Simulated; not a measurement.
# F4Cu4O4H4, a composed functional: a self-consistent calculation at fixed positions

Program: an electronic-structure code (development build), plane waves with its own PAW datasets. The cell is strained, with displaced atoms. It was generated, and needn't be a real material.

## Input

Lengths are in Å, energies in eV and positions fractional. Keys for the starting density, mixing and convergence are left out.

```yaml
crystal:
  lattice:
    - [5.422154, 0.023252, -0.084473]
    - [0.027967, 6.485644, 0.2508]
    - [-2.094018, 0.175195, 4.981843]
  atoms:
    - { symbol: F, position: [0.386159, 0.386452, 0.740686] }
    - { symbol: F, position: [0.115016, 0.893145, 0.23834] }
    - { symbol: F, position: [0.618, 0.611276, 0.248175] }
    - { symbol: F, position: [0.853003, 0.117036, 0.709761] }
    - { symbol: Cu, position: [0.254078, 0.118426, 0.980952] }
    - { symbol: Cu, position: [0.232167, 0.633415, 0.013645] }
    - { symbol: Cu, position: [0.773084, 0.861475, 0.011657] }
    - { symbol: Cu, position: [0.754366, 0.369353, 0.013909] }
    - { symbol: O, position: [0.134098, 0.371352, 0.151805] }
    - { symbol: O, position: [0.328579, 0.87239, 0.824064] }
    - { symbol: O, position: [0.828349, 0.631442, 0.821318] }
    - { symbol: O, position: [0.681085, 0.151229, 0.176307] }
    - { symbol: H, position: [0.182776, 0.368536, 0.364216] }
    - { symbol: H, position: [0.291687, 0.866489, 0.6204] }
    - { symbol: H, position: [0.790531, 0.632858, 0.635466] }
    - { symbol: H, position: [0.706219, 0.128911, 0.390696] }
kpoints:
  mp_grid: { grid: [4, 3, 4], shift: [0.5, 0.5, 0.0] }
magnetization:
  spin_polarized: false
scf:
  occupations: { method: fermi_dirac, width: 0.0243 }
  lower_state_search: "off"
hamiltonian:
  pseudopotentials: { kind: paw }
  xc:
    exchange: { pbe: { weight: 1.0, kappa: 0.607, mu: 0.2726 } }
    correlation: lda
basis:
  ecutwfc: 420
```

## Result

- Free energy: -32352.3607 eV per cell, -2022.0225 eV per atom (its zero depends on the PAW datasets)
- Energy extrapolated to zero smearing: -32352.3491 eV per cell
- Valence electrons: 132
- k-points at the start of the run: 24
- Spin: not polarised

Electrons near each atom are the smooth valence density's integral over a sphere (radii in Å: F 0.96, Cu 1.40, O 0.95, H 0.66). The spheres may overlap, only waves up to 11 Å⁻¹ are summed, and the values aren't ionic charges.

| Atom | Electrons |
|---|---|
| F 1 | 6.68 |
| F 2 | 6.74 |
| F 3 | 6.68 |
| F 4 | 6.68 |
| Cu 5 | 18.44 |
| Cu 6 | 18.76 |
| Cu 7 | 18.81 |
| Cu 8 | 19.32 |
| O 9 | 5.78 |
| O 10 | 5.78 |
| O 11 | 5.89 |
| O 12 | 5.78 |
| H 13 | 0.82 |
| H 14 | 0.87 |
| H 15 | 1.12 |
| H 16 | 0.75 |

Long-wave Fourier components of the smooth valence density, as its integral over the cell times exp(-iG·r), in electrons:

| h k l | d, Å | Re | Im |
|---|---|---|---|
| 0 1 0 | 6.472 | 0.06 | 0.87 |
| 1 0 0 | 4.963 | 4.83 | 1.89 |
| 0 0 1 | 4.938 | 73.9 | -1.74 |
| 1 0 -1 | 4.530 | 1.31 | 0.93 |
| 0 1 1 | 4.078 | 2.48 | 5.08 |
| 1 1 0 | 4.012 | 7.73 | 0.48 |
| 1 -1 0 | 3.868 | 3.64 | -5.11 |
| 0 1 -1 | 3.789 | -4.04 | 0.07 |
| 1 -1 -1 | 3.774 | -5.38 | -8.15 |
| 1 1 -1 | 3.651 | -3.10 | 3.61 |
| 0 2 0 | 3.236 | -2.70 | -0.05 |
| 1 0 1 | 2.955 | 7.25 | -3.49 |
| 0 2 1 | 2.806 | -2.11 | 2.60 |
| 1 1 1 | 2.760 | -4.32 | -3.27 |

This state isn't known to be the ground state.
